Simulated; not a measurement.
# BiAgCs2Br6, r2SCAN: a self-consistent calculation at fixed positions

Program: an electronic-structure code (development build), plane waves with its own PAW datasets. The cell is strained, with displaced atoms. It was generated, and needn't be a real material.

## Input

Lengths are in Å, energies in eV and positions fractional. Keys for the starting density, mixing and convergence are left out.

```yaml
crystal:
  lattice:
    - [-0.011189, 5.515381, 5.682453]
    - [5.842527, 0.017013, 5.654251]
    - [5.744149, 5.388801, 0.115391]
  atoms:
    - { symbol: Bi, position: [0.000707, 0.001081, 0.991578] }
    - { symbol: Ag, position: [0.497577, 0.491738, 0.516433] }
    - { symbol: Cs, position: [0.251029, 0.249918, 0.245216] }
    - { symbol: Cs, position: [0.741401, 0.750329, 0.761941] }
    - { symbol: Br, position: [0.242637, 0.746163, 0.260687] }
    - { symbol: Br, position: [0.244434, 0.750044, 0.761465] }
    - { symbol: Br, position: [0.753294, 0.243766, 0.756689] }
    - { symbol: Br, position: [0.751435, 0.247385, 0.248818] }
    - { symbol: Br, position: [0.245083, 0.253741, 0.751002] }
    - { symbol: Br, position: [0.763786, 0.750345, 0.240086] }
kpoints:
  mp_grid: { grid: [3, 3, 3], shift: [0.0, 0.0, 0.5] }
magnetization:
  spin_polarized: false
scf:
  occupations: { method: gaussian, width: 0.0432 }
  lower_state_search: "off"
hamiltonian:
  pseudopotentials: { kind: paw }
  xc: r2scan
basis:
  ecutwfc: 500
```

## Result

- Free energy: -48156.7499 eV per cell, -4815.6750 eV per atom (its zero depends on the PAW datasets)
- Energy extrapolated to zero smearing: -48156.7499 eV per cell
- Valence electrons: 94
- k-points at the start of the run: 14
- Spin: not polarised

Electrons near each atom are the smooth valence density's integral over a sphere (radii in Å: Bi 1.40, Ag 1.40, Cs 1.40, Br 1.40). The spheres may overlap, only waves up to 11 Å⁻¹ are summed, and the values aren't ionic charges.

| Atom | Electrons |
|---|---|
| Bi 1 | 12.67 |
| Ag 2 | 17.88 |
| Cs 3 | 6.67 |
| Cs 4 | 6.67 |
| Br 5 | 6.13 |
| Br 6 | 6.11 |
| Br 7 | 6.18 |
| Br 8 | 6.09 |
| Br 9 | 6.13 |
| Br 10 | 6.12 |

Long-wave Fourier components of the smooth valence density, as its integral over the cell times exp(-iG·r), in electrons:

| h k l | d, Å | Re | Im |
|---|---|---|---|
| 1 0 0 | 6.548 | -3.66 | -0.35 |
| 1 1 1 | 6.527 | -4.30 | 1.05 |
| 0 1 0 | 6.495 | -4.51 | -0.96 |
| 0 0 1 | 6.348 | -3.13 | 2.33 |
| 0 1 1 | 5.798 | 27.2 | 0.18 |
| 1 1 0 | 5.609 | 27.0 | 1.87 |
| 1 0 1 | 5.441 | 26.8 | -0.66 |
| 1 2 1 | 4.063 | 25.5 | 1.02 |
| 1 -1 0 | 4.007 | 25.4 | -0.31 |
| 1 0 -1 | 4.000 | 25.2 | 2.29 |
| 2 1 1 | 3.958 | 25.2 | 0.62 |
| 1 1 2 | 3.929 | 24.9 | -0.28 |
| 0 1 -1 | 3.855 | 24.6 | 1.84 |
| 0 2 1 | 3.490 | -5.98 | 0.37 |

This state isn't known to be the ground state.
